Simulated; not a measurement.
# Rh20Te10, revPBE: a self-consistent calculation at fixed positions

Program: an electronic-structure code (development build), plane waves with its own PAW datasets. The cell is a slab in vacuum. It was generated, and needn't be a real material.

## Input

Lengths are in Å, energies in eV and positions fractional. Keys for the starting density, mixing and convergence are left out.

```yaml
crystal:
  lattice:
    - [5.595923, 0.0, 0.0]
    - [2.870996, 4.966838, 0.0]
    - [0.0, 0.0, 29.946778]
  atoms:
    - { symbol: Rh, position: [0.71272, 0.686413, 0.039831] }
    - { symbol: Rh, position: [0.049984, 0.01526, 0.182377] }
    - { symbol: Rh, position: [0.396404, 0.329519, 0.333392] }
    - { symbol: Rh, position: [0.711665, 0.666622, 0.485619] }
    - { symbol: Rh, position: [0.116696, 0.989095, 0.631185] }
    - { symbol: Rh, position: [0.188082, 0.715771, 0.029682] }
    - { symbol: Rh, position: [0.528531, 0.991176, 0.181778] }
    - { symbol: Rh, position: [0.853547, 0.333647, 0.326072] }
    - { symbol: Rh, position: [0.220981, 0.684314, 0.482608] }
    - { symbol: Rh, position: [0.567394, 0.992905, 0.637914] }
    - { symbol: Rh, position: [0.868709, 0.878872, 0.10051] }
    - { symbol: Rh, position: [0.182637, 0.145692, 0.263396] }
    - { symbol: Rh, position: [0.582072, 0.506011, 0.413142] }
    - { symbol: Rh, position: [0.91841, 0.837058, 0.560434] }
    - { symbol: Rh, position: [0.279821, 0.151638, 0.710721] }
    - { symbol: Rh, position: [0.724268, 0.165403, 0.027683] }
    - { symbol: Rh, position: [0.998816, 0.538604, 0.182245] }
    - { symbol: Rh, position: [0.409817, 0.825724, 0.334396] }
    - { symbol: Rh, position: [0.736319, 0.165083, 0.479147] }
    - { symbol: Rh, position: [0.05983, 0.466374, 0.629478] }
    - { symbol: Te, position: [0.23267, 0.197001, 0.088229] }
    - { symbol: Te, position: [0.521487, 0.530933, 0.241102] }
    - { symbol: Te, position: [0.883561, 0.824035, 0.390632] }
    - { symbol: Te, position: [0.238603, 0.144312, 0.539078] }
    - { symbol: Te, position: [0.544861, 0.532701, 0.686462] }
    - { symbol: Te, position: [0.500856, 0.531434, 0.117703] }
    - { symbol: Te, position: [0.904596, 0.831944, 0.273914] }
    - { symbol: Te, position: [0.229002, 0.201295, 0.423689] }
    - { symbol: Te, position: [0.563998, 0.508521, 0.58019] }
    - { symbol: Te, position: [0.897182, 0.831963, 0.732068] }
kpoints:
  mp_grid: { grid: [4, 4, 1], shift: [0.5, 0.0, 0.0] }
magnetization:
  spin_polarized: false
scf:
  occupations: { method: fermi_dirac }
  lower_state_search: "off"
hamiltonian:
  pseudopotentials: { kind: paw }
  xc: revpbe
basis:
  ecutwfc: 420
```

## Result

- Free energy: -198008.5009 eV per cell, -6600.2834 eV per atom (its zero depends on the PAW datasets)
- Energy extrapolated to zero smearing: -198007.6964 eV per cell
- Valence electrons: 500
- k-points at the start of the run: 8
- Spin: not polarised

Electrons near each atom are the smooth valence density's integral over a sphere (radii in Å: Rh 1.40, Te 1.40). The spheres may overlap, only waves up to 11 Å⁻¹ are summed, and the values aren't ionic charges.

| Atom | Electrons |
|---|---|
| Rh 1 | 16.00 |
| Rh 2 | 15.97 |
| Rh 3 | 15.98 |
| Rh 4 | 16.00 |
| Rh 5 | 16.07 |
| Rh 6 | 15.96 |
| Rh 7 | 15.97 |
| Rh 8 | 16.10 |
| Rh 9 | 16.00 |
| Rh 10 | 16.04 |
| Rh 11 | 16.08 |
| Rh 12 | 16.08 |
| Rh 13 | 16.05 |
| Rh 14 | 15.97 |
| Rh 15 | 15.86 |
| Rh 16 | 15.94 |
| Rh 17 | 15.92 |
| Rh 18 | 15.99 |
| Rh 19 | 15.98 |
| Rh 20 | 15.98 |
| Te 21 | 13.80 |
| Te 22 | 13.82 |
| Te 23 | 13.80 |
| Te 24 | 13.80 |
| Te 25 | 13.82 |
| Te 26 | 13.82 |
| Te 27 | 13.83 |
| Te 28 | 13.81 |
| Te 29 | 13.81 |
| Te 30 | 13.85 |

Long-wave Fourier components of the smooth valence density, as its integral over the cell times exp(-iG·r), in electrons:

| h k l | d, Å | Re | Im |
|---|---|---|---|
| 0 0 1 | 29.947 | -101 | -108 |
| 0 0 2 | 14.973 | 10.4 | -105 |
| 0 0 3 | 9.982 | 44.4 | -33.2 |
| 0 0 4 | 7.487 | 2.61 | -8.01 |
| 0 0 5 | 5.989 | -15.4 | -38.1 |
| 0 0 6 | 4.991 | 22.0 | -22.2 |
| 0 1 0 | 4.967 | 19.0 | 24.4 |
| 1 1 0 | 4.906 | -0.76 | 2.56 |
| 0 1 1 | 4.900 | 5.84 | 14.2 |
| 0 1 -1 | 4.900 | 9.87 | 1.19 |
| 1 0 0 | 4.845 | 5.34 | 6.29 |
| 1 1 1 | 4.841 | -8.86 | 5.65 |
| 1 1 -1 | 4.841 | 11.2 | 28.3 |
| 1 0 1 | 4.783 | 13.0 | 9.31 |

This state isn't known to be the ground state.
